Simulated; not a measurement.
# Cu2Eu2O3, PBE: a self-consistent calculation at fixed positions

Program: an electronic-structure code (development build), plane waves with its own PAW datasets. The cell is a crystal's, with a point defect. It was generated, and needn't be a real material.

## Input

Lengths are in Å, energies in eV and positions fractional. Keys for the starting density, mixing and convergence are left out.

```yaml
crystal:
  lattice:
    - [5.399091, 3.083178, 0.049202]
    - [-1.870027, 3.204993, -0.025304]
    - [0.093558, -2.128445, 5.805333]
  atoms:
    - { symbol: Cu, position: [0.015067, 0.982986, 0.010052] }
    - { symbol: Cu, position: [0.484518, 0.52152, 0.995869] }
    - { symbol: Eu, position: [0.26197, 0.701403, 0.494989] }
    - { symbol: Eu, position: [0.767634, 0.229171, 0.520022] }
    - { symbol: O, position: [0.055233, 0.157639, 0.351654] }
    - { symbol: O, position: [0.433017, 0.342847, 0.684261] }
    - { symbol: O, position: [0.951638, 0.825999, 0.672284] }
kpoints:
  mp_grid: { grid: [3, 5, 3], shift: [0.0, 0.5, 0.5] }
magnetization:
  spin_polarized: false
scf:
  occupations: { method: fermi_dirac }
  lower_state_search: "off"
hamiltonian:
  pseudopotentials: { kind: paw }
  xc: pbe
basis:
  ecutwfc: 420
```

## Result

- Free energy: -32477.1013 eV per cell, -4639.5859 eV per atom (its zero depends on the PAW datasets)
- Energy extrapolated to zero smearing: -32476.3275 eV per cell
- Valence electrons: 90
- k-points at the start of the run: 23
- Spin: not polarised

Electrons near each atom are the smooth valence density's integral over a sphere (radii in Å: Cu 1.40, Eu 1.40, O 0.95). The spheres may overlap, only waves up to 11 Å⁻¹ are summed, and the values aren't ionic charges.

| Atom | Electrons |
|---|---|
| Cu 1 | 18.43 |
| Cu 2 | 18.54 |
| Eu 3 | 14.85 |
| Eu 4 | 14.87 |
| O 5 | 5.69 |
| O 6 | 5.70 |
| O 7 | 5.68 |

Long-wave Fourier components of the smooth valence density, as its integral over the cell times exp(-iG·r), in electrons:

| h k l | d, Å | Re | Im |
|---|---|---|---|
| 1 0 0 | 6.136 | 5.98 | -6.00 |
| 0 0 1 | 5.800 | -1.33 | 6.18 |
| 1 0 -1 | 4.601 | -1.09 | 3.40 |
| 1 0 1 | 3.912 | -6.52 | -6.74 |
| 0 1 -1 | 3.548 | 1.93 | 9.90 |
| 0 1 0 | 3.520 | 0.40 | -0.53 |
| 1 -1 0 | 3.135 | 20.8 | 3.58 |
| 1 1 -1 | 3.124 | 20.4 | -5.06 |
| 2 0 0 | 3.068 | 19.9 | 6.81 |
| 1 -1 1 | 3.022 | 48.3 | -2.61 |
| 1 1 0 | 2.978 | 50.3 | 6.45 |
| 2 0 -1 | 2.913 | 49.5 | -5.93 |
| 0 0 2 | 2.900 | 40.3 | -5.62 |
| 1 0 -2 | 2.802 | -4.43 | -2.78 |

This state isn't known to be the ground state.
